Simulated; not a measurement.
# Sr2Cd2Si2Se8, PBE: a self-consistent calculation at fixed positions

Program: an electronic-structure code (development build), plane waves with its own PAW datasets. The cell is a known structure type with other elements put in, then strained and with its atoms displaced. It was generated, and needn't be a real material.

## Input

Lengths are in Å, energies in eV and positions fractional. Keys for the starting density, mixing and convergence are left out.

```yaml
crystal:
  lattice:
    - [-10.907373, -0.116489, -0.134485]
    - [-0.015868, -5.384352, 3.363483]
    - [0.099183, 5.422356, 3.42407]
  atoms:
    - { symbol: Sr, position: [0.996971, 0.998569, 0.002015] }
    - { symbol: Sr, position: [0.499266, 0.004429, 0.003293] }
    - { symbol: Cd, position: [0.24998, 0.605421, 0.266811] }
    - { symbol: Cd, position: [0.744434, 0.276648, 0.607329] }
    - { symbol: Si, position: [0.252071, 0.270999, 0.70664] }
    - { symbol: Si, position: [0.747256, 0.710954, 0.271732] }
    - { symbol: Se, position: [0.585202, 0.922793, 0.472229] }
    - { symbol: Se, position: [0.419533, 0.467973, 0.911737] }
    - { symbol: Se, position: [0.912681, 0.913273, 0.464982] }
    - { symbol: Se, position: [0.084863, 0.459213, 0.912165] }
    - { symbol: Se, position: [0.246193, 0.909956, 0.700496] }
    - { symbol: Se, position: [0.754908, 0.707868, 0.915422] }
    - { symbol: Se, position: [0.252941, 0.192799, 0.325471] }
    - { symbol: Se, position: [0.750817, 0.335295, 0.201839] }
kpoints:
  mp_grid: { grid: [2, 3, 3], shift: [0.0, 0.5, 0.0] }
magnetization:
  spin_polarized: false
scf:
  occupations: { method: fermi_dirac }
  lower_state_search: "off"
hamiltonian:
  pseudopotentials: { kind: paw }
  xc: pbe
basis:
  ecutwfc: 420
```

## Result

- Free energy: -68635.1479 eV per cell, -4902.5106 eV per atom (its zero depends on the PAW datasets)
- Energy extrapolated to zero smearing: -68635.1479 eV per cell
- Valence electrons: 196
- k-points at the start of the run: 10
- Spin: not polarised

Electrons near each atom are the smooth valence density's integral over a sphere (radii in Å: Sr 1.40, Cd 1.40, Si 1.40, Se 1.40). The spheres may overlap, only waves up to 11 Å⁻¹ are summed, and the values aren't ionic charges.

| Atom | Electrons |
|---|---|
| Sr 1 | 7.93 |
| Sr 2 | 7.93 |
| Cd 3 | 18.65 |
| Cd 4 | 18.69 |
| Si 5 | 3.74 |
| Si 6 | 3.83 |
| Se 7 | 15.10 |
| Se 8 | 15.10 |
| Se 9 | 15.12 |
| Se 10 | 15.08 |
| Se 11 | 15.13 |
| Se 12 | 15.16 |
| Se 13 | 15.10 |
| Se 14 | 15.14 |

Long-wave Fourier components of the smooth valence density, as its integral over the cell times exp(-iG·r), in electrons:

| h k l | d, Å | Re | Im |
|---|---|---|---|
| 1 0 0 | 10.903 | -0.45 | 0.72 |
| 0 0 1 | 5.775 | 0.45 | -2.94 |
| 0 1 0 | 5.719 | 0.44 | -3.33 |
| 2 0 0 | 5.452 | -54.0 | -0.23 |
| 0 1 -1 | 5.402 | -34.9 | 0.68 |
| 1 0 -1 | 5.172 | 6.66 | -9.98 |
| 1 -1 0 | 5.084 | -5.30 | 7.42 |
| 1 1 0 | 5.045 | 5.44 | 10.6 |
| 1 0 1 | 5.037 | -4.84 | -10.4 |
| 1 1 -1 | 4.882 | -24.1 | -0.93 |
| 1 -1 1 | 4.800 | 25.0 | 1.68 |
| 2 0 -1 | 4.029 | 19.0 | -13.7 |
| 2 -1 0 | 3.965 | 22.2 | -12.5 |
| 2 1 0 | 3.927 | 17.7 | 12.2 |

This state isn't known to be the ground state.
